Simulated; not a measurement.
# YCeFe2O5, PBE: a self-consistent calculation at fixed positions

Program: an electronic-structure code (development build), plane waves with its own PAW datasets. The cell is a known structure type with other elements put in, at an estimated volume. It was generated, and needn't be a real material.

## Input

Lengths are in Å, energies in eV and positions fractional. Keys for the starting density, mixing and convergence are left out.

```yaml
crystal:
  lattice:
    - [3.8406661, 0.0, 0.0]
    - [0.0, 3.82127377, 0.0]
    - [0.0, 0.0, 7.38702949]
  atoms:
    - { symbol: "Y", position: [0.0, 0.0, 0.5] }
    - { symbol: Ce, position: [0.0, 0.0, 0.0], spin: 1.0 }
    - { symbol: Fe, position: [0.5, 0.5, 0.26399], spin: 4.0 }
    - { symbol: Fe, position: [0.5, 0.5, 0.73601], spin: 4.0 }
    - { symbol: O, position: [0.5, 0.5, 0.0] }
    - { symbol: O, position: [0.5, 0.0, 0.3137] }
    - { symbol: O, position: [0.5, 0.0, 0.6863] }
    - { symbol: O, position: [0.0, 0.5, 0.3127] }
    - { symbol: O, position: [0.0, 0.5, 0.6873] }
kpoints:
  mp_grid: { grid: [5, 5, 3], shift: [0.0, 0.0, 0.0] }
magnetization:
  spin_polarized: true
scf:
  occupations: { method: methfessel_paxton, width: 0.1105 }
hamiltonian:
  pseudopotentials: { kind: paw }
  xc: pbe
basis:
  ecutwfc: 420
```

## Result

- Free energy: -22229.0791 eV per cell, -2469.8977 eV per atom (its zero depends on the PAW datasets)
- Energy extrapolated to zero smearing: -22229.0800 eV per cell
- Valence electrons: 85
- k-points at the start of the run: 18
- Spin: collinear
- Total spin moment of the cell: about 5.3 μB

Electrons near each atom are the smooth valence density's integral over a sphere (radii in Å: Y 1.40, Ce 1.40, Fe 1.40, O 0.95). The spheres may overlap, only waves up to 11 Å⁻¹ are summed, and the values aren't ionic charges. The spin moments are the program's own, from other spheres that don't overlap.

| Atom | Electrons | Spin moment, μB |
|---|---|---|
| Y 1 | 9.03 | -0.01 |
| Ce 2 | 9.25 | -1.21 |
| Fe 3 | 16.39 | 2.74 |
| Fe 4 | 16.39 | 2.74 |
| O 5 | 5.69 | 0.22 |
| O 6 | 5.73 | 0.11 |
| O 7 | 5.73 | 0.11 |
| O 8 | 5.73 | 0.11 |
| O 9 | 5.73 | 0.11 |

Long-wave Fourier components of the smooth valence density, as its integral over the cell times exp(-iG·r), in electrons:

| h k l | d, Å | Re | Im |
|---|---|---|---|
| 0 0 1 | 7.387 | -5.28 | 0.00 |
| 1 0 0 | 3.841 | -17.4 | 0.00 |
| 0 1 0 | 3.821 | -17.5 | 0.00 |
| 0 0 2 | 3.693 | -21.0 | 0.00 |
| 1 0 1 | 3.408 | -3.09 | 0.00 |
| 1 0 -1 | 3.408 | -3.09 | 0.00 |
| 0 1 1 | 3.394 | -3.21 | 0.00 |
| 0 1 -1 | 3.394 | -3.21 | 0.00 |
| 1 1 0 | 2.709 | 17.3 | 0.00 |
| 1 -1 0 | 2.709 | 17.3 | 0.00 |
| 1 0 2 | 2.662 | 24.9 | 0.00 |
| 1 0 -2 | 2.662 | 24.9 | 0.00 |
| 0 1 2 | 2.656 | 25.0 | 0.00 |
| 0 1 -2 | 2.656 | 25.0 | 0.00 |

This state isn't known to be the ground state. An open f shell has many self-consistent states, and a run often ends in a higher one.
